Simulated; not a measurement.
# Gd2Zn2, PBE: a self-consistent calculation at fixed positions

Program: an electronic-structure code (development build), plane waves with its own PAW datasets. The cell matches entry 1522091 of the Crystallography Open Database, at 1.025 times its volume per atom.

## Input

Lengths are in Å, energies in eV and positions fractional. Keys for the starting density, mixing and convergence are left out.

```yaml
crystal:
  lattice:
    - [7.29540765, 0.0, 0.0]
    - [0.0, 3.64770383, 0.0]
    - [0.0, 0.0, 3.64770383]
  atoms:
    - { symbol: Gd, position: [0.0, 0.0, 0.0] }
    - { symbol: Gd, position: [0.5, 0.0, 0.0] }
    - { symbol: Zn, position: [0.25, 0.5, 0.5] }
    - { symbol: Zn, position: [0.75, 0.5, 0.5] }
kpoints:
  mp_grid: { grid: [3, 5, 5], shift: [0.5, 0.0, 0.0] }
magnetization:
  spin_polarized: true
scf:
  occupations: { method: fermi_dirac }
hamiltonian:
  pseudopotentials: { kind: paw }
  xc: pbe
basis:
  ecutwfc: 420
```

## Result

- Free energy: -25303.9682 eV per cell, -6325.9921 eV per atom (its zero depends on the PAW datasets)
- Energy extrapolated to zero smearing: -25303.8943 eV per cell
- Valence electrons: 60
- k-points at the start of the run: 12
- Spin: collinear
- Total spin moment of the cell: about 14.9 μB

Electrons near each atom are the smooth valence density's integral over a sphere (radii in Å: Gd 1.40, Zn 1.40). The spheres may overlap, only waves up to 11 Å⁻¹ are summed, and the values aren't ionic charges. The spin moments are the program's own, from other spheres that don't overlap.

| Atom | Electrons | Spin moment, μB |
|---|---|---|
| Gd 1 | 15.80 | 7.12 |
| Gd 2 | 15.80 | 7.12 |
| Zn 3 | 11.12 | 0.03 |
| Zn 4 | 11.12 | 0.03 |

Long-wave Fourier components of the smooth valence density, as its integral over the cell times exp(-iG·r), in electrons:

| h k l | d, Å | Re | Im |
|---|---|---|---|
| 0 0 1 | 3.648 | 5.42 | 0.00 |
| 0 1 0 | 3.648 | 5.42 | 0.00 |
| 2 0 0 | 3.648 | 5.43 | 0.00 |
| 0 1 1 | 2.579 | 33.3 | 0.00 |
| 0 1 -1 | 2.579 | 33.3 | 0.00 |
| 2 0 1 | 2.579 | 33.3 | 0.00 |
| 2 0 -1 | 2.579 | 33.3 | 0.00 |
| 2 1 0 | 2.579 | 33.3 | 0.00 |
| 2 -1 0 | 2.579 | 33.3 | 0.00 |
| 2 1 1 | 2.106 | 1.07 | 0.00 |
| 2 1 -1 | 2.106 | 1.07 | 0.00 |
| 2 -1 1 | 2.106 | 1.07 | 0.00 |
| 2 -1 -1 | 2.106 | 1.07 | 0.00 |
| 0 0 2 | 1.824 | 23.0 | 0.00 |

This state isn't known to be the ground state.
